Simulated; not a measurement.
# LiSnHGa, r2SCAN: a self-consistent calculation at fixed positions

Program: an electronic-structure code (development build), plane waves with its own PAW datasets. The cell is a known structure type with other elements put in, at an estimated volume. It was generated, and needn't be a real material.

## Input

Lengths are in Å, energies in eV and positions fractional. Keys for the starting density, mixing and convergence are left out.

```yaml
crystal:
  lattice:
    - [4.039353, 0.0, 0.0]
    - [-2.019676, 3.498186, 0.0]
    - [0.0, 0.0, 4.677572]
  atoms:
    - { symbol: Li, position: [0.0, 0.0, 0.0] }
    - { symbol: Sn, position: [0.3333, 0.6667, 0.4521] }
    - { symbol: H, position: [0.6667, 0.3333, 0.9366] }
    - { symbol: Ga, position: [0.6667, 0.3333, 0.6006] }
kpoints:
  mp_grid: { grid: [5, 5, 4], shift: [0.0, 0.0, 0.5] }
magnetization:
  spin_polarized: false
scf:
  occupations: { method: cold, width: 0.1314 }
  lower_state_search: "off"
hamiltonian:
  pseudopotentials: { kind: paw }
  xc: r2scan
basis:
  ecutwfc: 500
```

## Result

- Free energy: -10049.2237 eV per cell, -2512.3059 eV per atom (its zero depends on the PAW datasets)
- Energy extrapolated to zero smearing: -10049.2211 eV per cell
- Valence electrons: 31
- k-points at the start of the run: 30
- Spin: not polarised

Electrons near each atom are the smooth valence density's integral over a sphere (radii in Å: Li 1.40, Sn 1.40, H 0.66, Ga 1.40). The spheres may overlap, only waves up to 11 Å⁻¹ are summed, and the values aren't ionic charges.

| Atom | Electrons |
|---|---|
| Li 1 | 2.41 |
| Sn 2 | 12.56 |
| H 3 | 0.67 |
| Ga 4 | 12.62 |

Long-wave Fourier components of the smooth valence density, as its integral over the cell times exp(-iG·r), in electrons:

| h k l | d, Å | Re | Im |
|---|---|---|---|
| 0 0 1 | 4.678 | -16.2 | 3.57 |
| 0 1 0 | 3.498 | -8.02 | -1.21 |
| 1 0 0 | 3.498 | -8.02 | 1.21 |
| 1 -1 0 | 3.498 | -8.03 | -1.21 |
| 0 1 1 | 2.801 | 15.3 | -2.32 |
| 0 1 -1 | 2.801 | 1.92 | 0.82 |
| 1 0 1 | 2.801 | 1.92 | -0.82 |
| 1 0 -1 | 2.801 | 15.3 | 2.32 |
| 1 -1 1 | 2.801 | 15.3 | -2.32 |
| 1 -1 -1 | 2.801 | 1.93 | 0.82 |
| 0 0 2 | 2.339 | 9.69 | -3.41 |
| 1 1 0 | 2.020 | 14.1 | 0.00 |
| 1 -2 0 | 2.020 | 14.1 | 0.00 |
| 2 -1 0 | 2.020 | 14.1 | 0.00 |

This state isn't known to be the ground state.
